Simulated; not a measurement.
# Cu2Al2S4, r2SCAN +U: a self-consistent calculation at fixed positions

Program: an electronic-structure code (development build), plane waves with its own PAW datasets. The cell matches entry 9009930 of the Crystallography Open Database, at 1.046 times its volume per atom.

## Input

Lengths are in Å, energies in eV and positions fractional. Keys for the starting density, mixing and convergence are left out.

```yaml
crystal:
  lattice:
    - [-2.70681401, 2.70681401, 5.30035351]
    - [2.70681401, -2.70681401, 5.30035351]
    - [2.70681401, 2.70681401, -5.30035351]
  atoms:
    - { symbol: Cu, position: [0.0, 0.0, 0.0] }
    - { symbol: Cu, position: [0.75, 0.25, 0.5] }
    - { symbol: Al, position: [0.5, 0.5, 0.0] }
    - { symbol: Al, position: [0.25, 0.75, 0.5] }
    - { symbol: S, position: [0.375, 0.393, 0.518] }
    - { symbol: S, position: [0.607, 0.125, 0.982] }
    - { symbol: S, position: [0.875, 0.857, 0.482] }
    - { symbol: S, position: [0.143, 0.625, 0.018] }
kpoints:
  mp_grid: { grid: [4, 4, 5], shift: [0.0, 0.0, 0.5] }
magnetization:
  spin_polarized: true
scf:
  occupations: { method: fermi_dirac }
hamiltonian:
  pseudopotentials: { kind: paw }
  xc: r2scan
  hubbard:
    projectors: all-electron-ortho-atomic
    sites: [{ species: Cu, l: d, u_eff: 1.58 }]
basis:
  ecutwfc: 500
```

## Result

- Free energy: -17973.9617 eV per cell, -2246.7452 eV per atom (its zero depends on the PAW datasets)
- Energy extrapolated to zero smearing: -17973.9617 eV per cell
- Valence electrons: 68
- k-points at the start of the run: 27
- Spin: collinear, with every site's spin moment under 0.01 μB

Electrons near each atom are the smooth valence density's integral over a sphere (radii in Å: Cu 1.40, Al 1.40, S 1.32). The spheres may overlap, only waves up to 11 Å⁻¹ are summed, and the values aren't ionic charges.

| Atom | Electrons |
|---|---|
| Cu 1 | 18.58 |
| Cu 2 | 18.58 |
| Al 3 | 2.43 |
| Al 4 | 2.43 |
| S 5 | 5.54 |
| S 6 | 5.54 |
| S 7 | 5.54 |
| S 8 | 5.54 |

Long-wave Fourier components of the smooth valence density, as its integral over the cell times exp(-iG·r), in electrons:

| h k l | d, Å | Re | Im |
|---|---|---|---|
| 0 1 0 | 4.821 | 14.8 | -14.8 |
| 0 1 -1 | 4.821 | 14.8 | 14.8 |
| 1 0 0 | 4.821 | 14.8 | 14.8 |
| 1 0 -1 | 4.821 | 14.8 | -14.8 |
| 0 2 -1 | 3.103 | 30.6 | -11.2 |
| 1 1 0 | 3.103 | 30.6 | 11.2 |
| 1 1 -2 | 3.103 | 30.6 | 11.2 |
| 2 0 -1 | 3.103 | 30.6 | -11.2 |
| 1 2 -2 | 2.959 | 14.6 | -14.6 |
| 1 2 -1 | 2.959 | 14.6 | 14.6 |
| 2 1 -2 | 2.959 | 14.6 | 14.6 |
| 2 1 -1 | 2.959 | 14.6 | -14.6 |
| 1 -1 1 | 2.707 | 19.9 | 0.00 |
| 1 -1 -1 | 2.707 | 19.9 | 0.00 |

This state isn't known to be the ground state.
